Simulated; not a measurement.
# DyO6ReBa2, r2SCAN: a self-consistent calculation at fixed positions

Program: an electronic-structure code (development build), plane waves with its own PAW datasets. The cell is strained, with displaced atoms. It was generated, and needn't be a real material.

## Input

Lengths are in Å, energies in eV and positions fractional. Keys for the starting density, mixing and convergence are left out.

```yaml
crystal:
  lattice:
    - [-0.036863, 4.214147, 4.135099]
    - [4.090702, -0.012399, 4.110635]
    - [4.15935, 4.258331, -0.081047]
  atoms:
    - { symbol: Dy, position: [0.531573, 0.468387, 0.469742] }
    - { symbol: O, position: [0.763861, 0.241869, 0.214744] }
    - { symbol: O, position: [0.288755, 0.759041, 0.216788] }
    - { symbol: O, position: [0.258784, 0.771397, 0.743196] }
    - { symbol: O, position: [0.759004, 0.238286, 0.760798] }
    - { symbol: O, position: [0.264765, 0.244729, 0.748396] }
    - { symbol: O, position: [0.737207, 0.735324, 0.242944] }
    - { symbol: Re, position: [0.032323, 0.969733, 0.009366] }
    - { symbol: Ba, position: [0.245831, 0.248846, 0.266585] }
    - { symbol: Ba, position: [0.726394, 0.767491, 0.730134] }
kpoints:
  mp_grid: { grid: [4, 4, 4], shift: [0.5, 0.5, 0.5] }
magnetization:
  spin_polarized: false
scf:
  occupations: { method: fermi_dirac }
  lower_state_search: standard
hamiltonian:
  pseudopotentials: { kind: paw }
  xc: r2scan
basis:
  ecutwfc: 500
```

## Result

- Free energy: -36844.8147 eV per cell, -3684.4815 eV per atom (its zero depends on the PAW datasets)
- Energy extrapolated to zero smearing: -36844.6535 eV per cell
- Valence electrons: 91
- k-points at the start of the run: 32
- Spin: not polarised

Electrons near each atom are the smooth valence density's integral over a sphere (radii in Å: Dy 1.40, O 0.95, Re 1.40, Ba 1.40). The spheres may overlap, only waves up to 11 Å⁻¹ are summed, and the values aren't ionic charges.

| Atom | Electrons |
|---|---|
| Dy 1 | 18.63 |
| O 2 | 5.79 |
| O 3 | 5.75 |
| O 4 | 5.71 |
| O 5 | 5.66 |
| O 6 | 5.73 |
| O 7 | 5.73 |
| Re 8 | 13.82 |
| Ba 9 | 7.36 |
| Ba 10 | 7.38 |

Long-wave Fourier components of the smooth valence density, as its integral over the cell times exp(-iG·r), in electrons:

| h k l | d, Å | Re | Im |
|---|---|---|---|
| 0 0 1 | 4.904 | -3.28 | -3.41 |
| 1 0 0 | 4.837 | -7.29 | 1.06 |
| 0 1 0 | 4.797 | -2.56 | -1.20 |
| 1 1 1 | 4.778 | -2.96 | -3.78 |
| 1 0 1 | 4.242 | 25.2 | -2.23 |
| 1 1 0 | 4.162 | 25.0 | -3.76 |
| 0 1 1 | 4.142 | 24.4 | 8.43 |
| 0 1 -1 | 2.991 | 17.9 | 0.34 |
| 1 1 2 | 2.975 | 17.3 | 3.67 |
| 1 0 -1 | 2.974 | 17.0 | -5.20 |
| 1 -1 0 | 2.953 | 16.5 | -5.93 |
| 2 1 1 | 2.951 | 17.9 | -0.56 |
| 1 2 1 | 2.900 | 17.1 | 3.94 |
| 1 0 2 | 2.569 | -2.42 | -3.78 |

This state isn't known to be the ground state.
